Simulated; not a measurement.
# Se2TbRb, PBE: a self-consistent calculation at fixed positions

Program: an electronic-structure code (development build), plane waves with its own PAW datasets. The cell matches entry 4318775 of the Crystallography Open Database, at 1.030 times its volume per atom.

## Input

Lengths are in Å, energies in eV and positions fractional. Keys for the starting density, mixing and convergence are left out.

```yaml
crystal:
  lattice:
    - [2.130626, 3.690345, 0.0]
    - [-2.130626, 3.690345, 0.0]
    - [0.0, -2.46023, 7.954565]
  atoms:
    - { symbol: Se, position: [0.23272, 0.23272, 0.69816] }
    - { symbol: Se, position: [0.76728, 0.76728, 0.30184] }
    - { symbol: Tb, position: [0.5, 0.5, 0.5] }
    - { symbol: Rb, position: [0.0, 0.0, 0.0] }
kpoints:
  mp_grid: { grid: [5, 5, 3], shift: [0.5, 0.5, 0.0] }
magnetization:
  spin_polarized: false
scf:
  occupations: { method: fermi_dirac }
  lower_state_search: "off"
hamiltonian:
  pseudopotentials: { kind: paw }
  xc: pbe
basis:
  ecutwfc: 420
```

## Result

- Free energy: -24150.7140 eV per cell, -6037.6785 eV per atom (its zero depends on the PAW datasets)
- Energy extrapolated to zero smearing: -24150.3003 eV per cell
- Valence electrons: 60
- k-points at the start of the run: 24
- Spin: not polarised

Electrons near each atom are the smooth valence density's integral over a sphere (radii in Å: Se 1.40, Tb 1.40, Rb 1.40). The spheres may overlap, only waves up to 11 Å⁻¹ are summed, and the values aren't ionic charges.

| Atom | Electrons |
|---|---|
| Se 1 | 15.07 |
| Se 2 | 15.07 |
| Tb 3 | 16.76 |
| Rb 4 | 7.45 |

Long-wave Fourier components of the smooth valence density, as its integral over the cell times exp(-iG·r), in electrons:

| h k l | d, Å | Re | Im |
|---|---|---|---|
| 0 0 1 | 7.955 | -19.2 | 0.00 |
| 0 0 2 | 3.977 | -0.97 | 0.00 |
| 1 1 -1 | 3.647 | -5.34 | 0.00 |
| 0 1 0 | 3.647 | -5.34 | 0.00 |
| 1 0 0 | 3.647 | -5.34 | 0.00 |
| 1 1 0 | 3.526 | -5.57 | 0.00 |
| 0 1 -1 | 3.526 | -5.57 | 0.00 |
| 1 0 -1 | 3.526 | -5.57 | 0.00 |
| 0 1 1 | 3.138 | 36.9 | 0.00 |
| 1 0 1 | 3.138 | 36.9 | 0.00 |
| 1 1 -2 | 3.138 | 36.9 | 0.00 |
| 0 1 -2 | 2.919 | 3.73 | 0.00 |
| 1 0 -2 | 2.919 | 3.73 | 0.00 |
| 1 1 1 | 2.919 | 3.73 | 0.00 |

This state isn't known to be the ground state.
